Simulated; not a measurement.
# Ni2O2Si2, r2SCAN: a self-consistent calculation at fixed positions

Program: an electronic-structure code (development build), plane waves with its own PAW datasets. The cell is a known structure type with other elements put in, at an estimated volume. It was generated, and needn't be a real material.

## Input

Lengths are in Å, energies in eV and positions fractional. Keys for the starting density, mixing and convergence are left out.

```yaml
crystal:
  lattice:
    - [3.31654188, 0.0, 0.0]
    - [0.0, 3.31654188, 0.0]
    - [0.0, 0.0, 7.47164155]
  atoms:
    - { symbol: Ni, position: [0.0, 0.5, 0.27] }
    - { symbol: Ni, position: [0.5, 0.0, 0.73] }
    - { symbol: O, position: [0.0, 0.5, 0.625] }
    - { symbol: O, position: [0.5, 0.0, 0.375] }
    - { symbol: Si, position: [0.0, 0.0, 0.0] }
    - { symbol: Si, position: [0.5, 0.5, 0.0] }
kpoints:
  mp_grid: { grid: [5, 5, 3], shift: [0.0, 0.0, 0.0] }
magnetization:
  spin_polarized: false
scf:
  occupations: { method: fermi_dirac }
  lower_state_search: "off"
hamiltonian:
  pseudopotentials: { kind: paw }
  xc: r2scan
basis:
  ecutwfc: 500
```

## Result

- Free energy: -14097.0760 eV per cell, -2349.5127 eV per atom (its zero depends on the PAW datasets)
- Energy extrapolated to zero smearing: -14096.9494 eV per cell
- Valence electrons: 56
- k-points at the start of the run: 12
- Spin: not polarised

Electrons near each atom are the smooth valence density's integral over a sphere (radii in Å: Ni 1.38, O 0.95, Si 1.40). The spheres may overlap, only waves up to 11 Å⁻¹ are summed, and the values aren't ionic charges.

| Atom | Electrons |
|---|---|
| Ni 1 | 17.06 |
| Ni 2 | 17.06 |
| O 3 | 5.31 |
| O 4 | 5.31 |
| Si 5 | 3.75 |
| Si 6 | 3.75 |

Long-wave Fourier components of the smooth valence density, as its integral over the cell times exp(-iG·r), in electrons:

| h k l | d, Å | Re | Im |
|---|---|---|---|
| 0 0 1 | 7.472 | -6.02 | 0.00 |
| 0 0 2 | 3.736 | -25.2 | 0.00 |
| 0 1 1 | 3.031 | 0.00 | 20.7 |
| 0 1 -1 | 3.031 | 0.00 | -20.7 |
| 1 0 1 | 3.031 | 0.00 | -20.7 |
| 1 0 -1 | 3.031 | 0.00 | 20.7 |
| 0 0 3 | 2.490 | 15.1 | 0.00 |
| 0 1 2 | 2.480 | 0.00 | 1.70 |
| 0 1 -2 | 2.480 | 0.00 | -1.70 |
| 1 0 2 | 2.480 | 0.00 | -1.70 |
| 1 0 -2 | 2.480 | 0.00 | 1.70 |
| 1 1 0 | 2.345 | -30.1 | 0.00 |
| 1 -1 0 | 2.345 | -30.1 | 0.00 |
| 1 1 1 | 2.237 | 7.92 | 0.00 |

This state isn't known to be the ground state.
